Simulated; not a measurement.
# ZnI2, a composed functional: a self-consistent calculation at fixed positions

Program: an electronic-structure code (development build), plane waves with its own PAW datasets. The cell is strained, with displaced atoms. It was generated, and needn't be a real material.

## Input

Lengths are in Å, energies in eV and positions fractional. Keys for the starting density, mixing and convergence are left out.

```yaml
crystal:
  lattice:
    - [4.128562, 0.007431, 0.000925]
    - [-2.057845, 3.578038, -0.000562]
    - [0.001423, -0.000178, 6.367575]
  atoms:
    - { symbol: Zn, position: [0.008077, 0.003619, 0.999523] }
    - { symbol: I, position: [0.334948, 0.656433, 0.249532] }
    - { symbol: I, position: [0.667578, 0.333039, 0.74541] }
kpoints:
  mp_grid: { grid: [5, 5, 3], shift: [0.0, 0.0, 0.0] }
magnetization:
  spin_polarized: false
scf:
  occupations: { method: fermi_dirac, width: 0.0548 }
  lower_state_search: "off"
hamiltonian:
  pseudopotentials: { kind: paw }
  xc: { exchange: pbe, correlation: lda }
basis:
  ecutwfc: 420
```

## Result

- Free energy: -18501.0287 eV per cell, -6167.0096 eV per atom (its zero depends on the PAW datasets)
- Energy extrapolated to zero smearing: -18501.0287 eV per cell
- Valence electrons: 46
- k-points at the start of the run: 38
- Spin: not polarised

Electrons near each atom are the smooth valence density's integral over a sphere (radii in Å: Zn 1.40, I 1.40). The spheres may overlap, only waves up to 11 Å⁻¹ are summed, and the values aren't ionic charges.

| Atom | Electrons |
|---|---|
| Zn 1 | 10.98 |
| I 2 | 15.13 |
| I 3 | 15.13 |

Long-wave Fourier components of the smooth valence density, as the integral over the cell of the density times exp(-iG·r), in electrons:

| h k l | d, Å | Re | Im |
|---|---|---|---|
| 0 0 1 | 6.368 | 10.4 | 0.03 |
| 1 0 0 | 3.583 | -2.55 | -0.37 |
| 0 1 0 | 3.582 | -3.11 | -0.61 |
| 1 -1 0 | 3.571 | -1.79 | 0.19 |
| 0 0 2 | 3.184 | -12.6 | -0.63 |
| 1 0 1 | 3.123 | -9.50 | -0.56 |
| 1 0 -1 | 3.122 | 26.8 | -0.90 |
| 0 1 -1 | 3.122 | -9.17 | -0.53 |
| 0 1 1 | 3.122 | 26.5 | 0.71 |
| 1 -1 1 | 3.115 | 27.1 | -0.68 |
| 1 -1 -1 | 3.114 | -9.80 | 0.78 |
| 1 0 2 | 2.380 | 15.7 | -0.13 |
| 0 1 -2 | 2.380 | 16.1 | -0.20 |
| 0 1 2 | 2.380 | 15.4 | 0.39 |

This state isn't known to be the ground state.
